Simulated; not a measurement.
# Pb4Sb4Zn2, PBE: a self-consistent calculation at fixed positions

Program: an electronic-structure code (development build), plane waves with its own PAW datasets. The cell is a known structure type with other elements put in, then strained and with its atoms displaced. It was generated, and needn't be a real material.

## Input

Lengths are in Å, energies in eV and positions fractional. Keys for the starting density, mixing and convergence are left out.

```yaml
crystal:
  lattice:
    - [-0.020321, 0.113312, 6.734445]
    - [6.786792, -3.373994, 3.288509]
    - [6.821703, 3.402702, -3.329572]
  atoms:
    - { symbol: Pb, position: [0.279425, 0.081769, 0.659632] }
    - { symbol: Pb, position: [0.700367, 0.919418, 0.346649] }
    - { symbol: Pb, position: [0.205068, 0.657399, 0.080181] }
    - { symbol: Pb, position: [0.769855, 0.367799, 0.910514] }
    - { symbol: Sb, position: [0.310203, 0.810202, 0.399444] }
    - { symbol: Sb, position: [0.68762, 0.186394, 0.577869] }
    - { symbol: Sb, position: [0.236377, 0.394596, 0.836964] }
    - { symbol: Sb, position: [0.799079, 0.588289, 0.167547] }
    - { symbol: Zn, position: [0.238511, 0.513767, 0.491079] }
    - { symbol: Zn, position: [0.751929, 0.493237, 0.510199] }
kpoints:
  mp_grid: { grid: [4, 3, 3], shift: [0.5, 0.5, 0.5] }
magnetization:
  spin_polarized: false
scf:
  occupations: { method: fermi_dirac }
  lower_state_search: "off"
hamiltonian:
  pseudopotentials: { kind: paw }
  xc: pbe
basis:
  ecutwfc: 420
```

## Result

- Free energy: -80201.0672 eV per cell, -8020.1067 eV per atom (its zero depends on the PAW datasets)
- Energy extrapolated to zero smearing: -80201.0400 eV per cell
- Valence electrons: 140
- k-points at the start of the run: 18
- Spin: not polarised

Electrons near each atom are the smooth valence density's integral over a sphere (radii in Å: Pb 1.40, Sb 1.40, Zn 1.40). The spheres may overlap, only waves up to 11 Å⁻¹ are summed, and the values aren't ionic charges.

| Atom | Electrons |
|---|---|
| Pb 1 | 11.86 |
| Pb 2 | 11.88 |
| Pb 3 | 11.88 |
| Pb 4 | 11.88 |
| Sb 5 | 13.16 |
| Sb 6 | 13.09 |
| Sb 7 | 13.06 |
| Sb 8 | 13.05 |
| Zn 9 | 11.33 |
| Zn 10 | 11.31 |

Long-wave Fourier components of the smooth valence density, as its integral over the cell times exp(-iG·r), in electrons:

| h k l | d, Å | Re | Im |
|---|---|---|---|
| 0 1 1 | 6.804 | 23.7 | 0.09 |
| 0 0 1 | 6.156 | -23.2 | -0.82 |
| 0 1 0 | 6.134 | -26.9 | 0.49 |
| 1 0 -1 | 6.048 | 2.19 | 0.00 |
| 1 1 0 | 6.019 | -0.51 | 0.45 |
| 1 0 0 | 4.897 | -4.42 | -0.55 |
| 1 1 -1 | 4.735 | -2.79 | -0.44 |
| 1 -1 -1 | 3.977 | 3.99 | -8.53 |
| 1 1 1 | 3.972 | -4.77 | 0.89 |
| 1 0 -2 | 3.900 | -6.89 | 6.77 |
| 1 2 0 | 3.873 | 2.85 | 0.97 |
| 0 1 2 | 3.796 | -20.8 | -0.60 |
| 0 2 1 | 3.781 | -16.5 | 3.02 |
| 1 -1 -2 | 3.772 | 3.24 | -0.32 |

This state isn't known to be the ground state.
